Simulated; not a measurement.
# Cu16O16, BLYP: a self-consistent calculation at fixed positions

Program: an electronic-structure code (development build), plane waves with its own PAW datasets. The cell is disordered. It was generated, and needn't be a real material.

## Input

Lengths are in Å, energies in eV and positions fractional. Keys for the starting density, mixing and convergence are left out.

```yaml
crystal:
  lattice:
    - [6.773567, 0.938959, 0.286629]
    - [-0.142497, 7.133354, 0.511839]
    - [0.651263, -0.16547, 6.696853]
  atoms:
    - { symbol: Cu, position: [0.457461, 0.199293, 0.91501] }
    - { symbol: Cu, position: [0.524369, 0.384713, 0.593237] }
    - { symbol: Cu, position: [0.579182, 0.014539, 0.599979] }
    - { symbol: Cu, position: [0.825214, 0.1633, 0.771416] }
    - { symbol: Cu, position: [0.760811, 0.827168, 0.858859] }
    - { symbol: Cu, position: [0.392553, 0.721688, 0.685877] }
    - { symbol: Cu, position: [0.335496, 0.158303, 0.372437] }
    - { symbol: Cu, position: [0.95988, 0.076857, 0.388066] }
    - { symbol: Cu, position: [0.085804, 0.494646, 0.863661] }
    - { symbol: Cu, position: [0.661125, 0.629019, 0.352489] }
    - { symbol: Cu, position: [0.098723, 0.744328, 0.111613] }
    - { symbol: Cu, position: [0.552759, 0.568904, 0.9773] }
    - { symbol: Cu, position: [0.312047, 0.562934, 0.349638] }
    - { symbol: Cu, position: [0.033396, 0.727006, 0.583588] }
    - { symbol: Cu, position: [0.016971, 0.380053, 0.537926] }
    - { symbol: Cu, position: [0.418327, 0.892372, 0.10159] }
    - { symbol: O, position: [0.152201, 0.367007, 0.242423] }
    - { symbol: O, position: [0.225488, 0.928365, 0.52543] }
    - { symbol: O, position: [0.193069, 0.174834, 0.110896] }
    - { symbol: O, position: [0.698179, 0.294951, 0.03679] }
    - { symbol: O, position: [0.828372, 0.474132, 0.058768] }
    - { symbol: O, position: [0.779161, 0.337063, 0.380952] }
    - { symbol: O, position: [0.482519, 0.346333, 0.179439] }
    - { symbol: O, position: [0.299764, 0.439925, 0.051594] }
    - { symbol: O, position: [0.16216, 0.999599, 0.970413] }
    - { symbol: O, position: [0.449318, 0.861124, 0.405543] }
    - { symbol: O, position: [0.775605, 0.593899, 0.669198] }
    - { symbol: O, position: [0.255725, 0.277984, 0.696977] }
    - { symbol: O, position: [0.934379, 0.485682, 0.262534] }
    - { symbol: O, position: [0.873861, 0.811933, 0.349006] }
    - { symbol: O, position: [0.217255, 0.052791, 0.728871] }
    - { symbol: O, position: [0.803695, 0.914812, 0.139984] }
kpoints:
  mp_grid: { grid: [3, 3, 3], shift: [0.0, 0.5, 0.0] }
magnetization:
  spin_polarized: false
scf:
  occupations: { method: fermi_dirac }
  lower_state_search: "off"
hamiltonian:
  pseudopotentials: { kind: paw }
  xc: blyp
basis:
  ecutwfc: 420
```

## Result

- Free energy: -115195.4265 eV per cell, -3599.8571 eV per atom (its zero depends on the PAW datasets)
- Energy extrapolated to zero smearing: -115195.2129 eV per cell
- Valence electrons: 400
- k-points at the start of the run: 14
- Spin: not polarised

Electrons near each atom are the smooth valence density's integral over a sphere (radii in Å: Cu 1.40, O 0.95). The spheres may overlap, only waves up to 11 Å⁻¹ are summed, and the values aren't ionic charges.

| Atom | Electrons |
|---|---|
| Cu 1 | 18.84 |
| Cu 2 | 18.62 |
| Cu 3 | 18.56 |
| Cu 4 | 18.42 |
| Cu 5 | 18.59 |
| Cu 6 | 18.56 |
| Cu 7 | 18.86 |
| Cu 8 | 18.48 |
| Cu 9 | 18.69 |
| Cu 10 | 18.75 |
| Cu 11 | 18.59 |
| Cu 12 | 18.79 |
| Cu 13 | 18.73 |
| Cu 14 | 18.77 |
| Cu 15 | 18.92 |
| Cu 16 | 18.58 |
| O 17 | 5.71 |
| O 18 | 5.63 |
| O 19 | 5.60 |
| O 20 | 5.54 |
| O 21 | 5.55 |
| O 22 | 5.56 |
| O 23 | 5.63 |
| O 24 | 5.66 |
| O 25 | 5.54 |
| O 26 | 5.63 |
| O 27 | 5.52 |
| O 28 | 5.60 |
| O 29 | 5.59 |
| O 30 | 5.61 |
| O 31 | 5.50 |
| O 32 | 5.48 |

Long-wave Fourier components of the smooth valence density, as its integral over the cell times exp(-iG·r), in electrons:

| h k l | d, Å | Re | Im |
|---|---|---|---|
| 0 1 0 | 7.098 | -19.5 | 8.88 |
| 1 0 0 | 6.737 | -19.7 | -17.1 |
| 0 0 1 | 6.667 | -21.2 | 8.36 |
| 1 1 0 | 5.195 | -11.1 | 8.66 |
| 1 0 1 | 5.080 | -37.5 | -4.09 |
| 0 1 1 | 4.932 | 7.42 | 18.3 |
| 0 1 -1 | 4.790 | -10.6 | 4.32 |
| 1 -1 0 | 4.628 | -0.42 | 0.00 |
| 1 0 -1 | 4.458 | 7.51 | 6.34 |
| 1 1 1 | 4.362 | -25.5 | 4.56 |
| 1 -1 1 | 3.933 | -11.6 | -35.7 |
| 1 1 -1 | 3.876 | 15.7 | 13.4 |
| 1 -1 -1 | 3.683 | 14.4 | 11.4 |
| 0 2 0 | 3.549 | -5.49 | -14.8 |

This state isn't known to be the ground state.
